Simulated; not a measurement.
# Te6Ta4, a composed functional: a self-consistent calculation at fixed positions

Program: an electronic-structure code (development build), plane waves with its own PAW datasets. The cell is a slab in vacuum. It was generated, and needn't be a real material.

## Input

Lengths are in Å, energies in eV and positions fractional. Keys for the starting density, mixing and convergence are left out.

```yaml
crystal:
  lattice:
    - [7.375376, 0.0, 0.0]
    - [1.383023, 10.469193, 0.0]
    - [0.0, 0.0, 19.77565614]
  atoms:
    - { symbol: Te, position: [0.206622, 0.941275, 0.57017861] }
    - { symbol: Te, position: [0.725525, 0.025773, 0.50932031] }
    - { symbol: Ta, position: [0.956227, 0.361521, 0.56240016] }
    - { symbol: Ta, position: [0.880489, 0.585009, 0.50947282] }
    - { symbol: Ta, position: [0.021767, 0.865317, 0.4379992] }
    - { symbol: Ta, position: [0.971301, 0.135766, 0.48960181] }
    - { symbol: Te, position: [0.560988, 0.654923, 0.56556078] }
    - { symbol: Te, position: [0.244848, 0.268558, 0.51663608] }
    - { symbol: Te, position: [0.238544, 0.595424, 0.42982139] }
    - { symbol: Te, position: [0.730208, 0.302464, 0.47329012] }
kpoints:
  mp_grid: { grid: [3, 2, 1], shift: [0.5, 0.0, 0.0] }
magnetization:
  spin_polarized: false
scf:
  occupations: { method: fermi_dirac }
  lower_state_search: "off"
hamiltonian:
  pseudopotentials: { kind: paw }
  xc: { exchange: { b88: 0.74, slater: 0.26 }, correlation: lda }
efield:
  axis: 3
  dipole_correction: true
basis:
  ecutwfc: 420
```

## Result

- Free energy: -81816.7348 eV per cell, -8181.6735 eV per atom (its zero depends on the PAW datasets)
- Energy extrapolated to zero smearing: -81816.5641 eV per cell
- Valence electrons: 148
- k-points at the start of the run: 4
- Spin: not polarised

Electrons near each atom are the smooth valence density's integral over a sphere (radii in Å: Te 1.40, Ta 1.40). The spheres may overlap, only waves up to 11 Å⁻¹ are summed, and the values aren't ionic charges.

| Atom | Electrons |
|---|---|
| Te 1 | 14.00 |
| Te 2 | 14.40 |
| Ta 3 | 11.52 |
| Ta 4 | 11.01 |
| Ta 5 | 10.75 |
| Ta 6 | 11.75 |
| Te 7 | 14.09 |
| Te 8 | 14.38 |
| Te 9 | 14.02 |
| Te 10 | 14.48 |

Long-wave Fourier components of the smooth valence density, as its integral over the cell times exp(-iG·r), in electrons:

| h k l | d, Å | Re | Im |
|---|---|---|---|
| 0 0 1 | 19.776 | -139 | 6.20 |
| 0 1 0 | 10.469 | -0.91 | -8.32 |
| 0 0 2 | 9.888 | 115 | -11.0 |
| 0 1 1 | 9.253 | 1.70 | 12.7 |
| 0 1 -1 | 9.253 | -1.14 | 7.86 |
| 1 0 0 | 7.312 | 29.5 | 2.46 |
| 0 1 2 | 7.189 | -0.93 | -19.5 |
| 0 1 -2 | 7.189 | 3.76 | -11.4 |
| 1 0 1 | 6.858 | -29.5 | -8.54 |
| 1 0 -1 | 6.858 | -26.6 | -0.16 |
| 0 0 3 | 6.592 | -81.5 | 13.3 |
| 1 1 0 | 6.401 | 20.0 | -12.5 |
| 1 1 1 | 6.090 | 2.19 | 3.24 |
| 1 1 -1 | 6.090 | -37.4 | 18.9 |

This state isn't known to be the ground state.
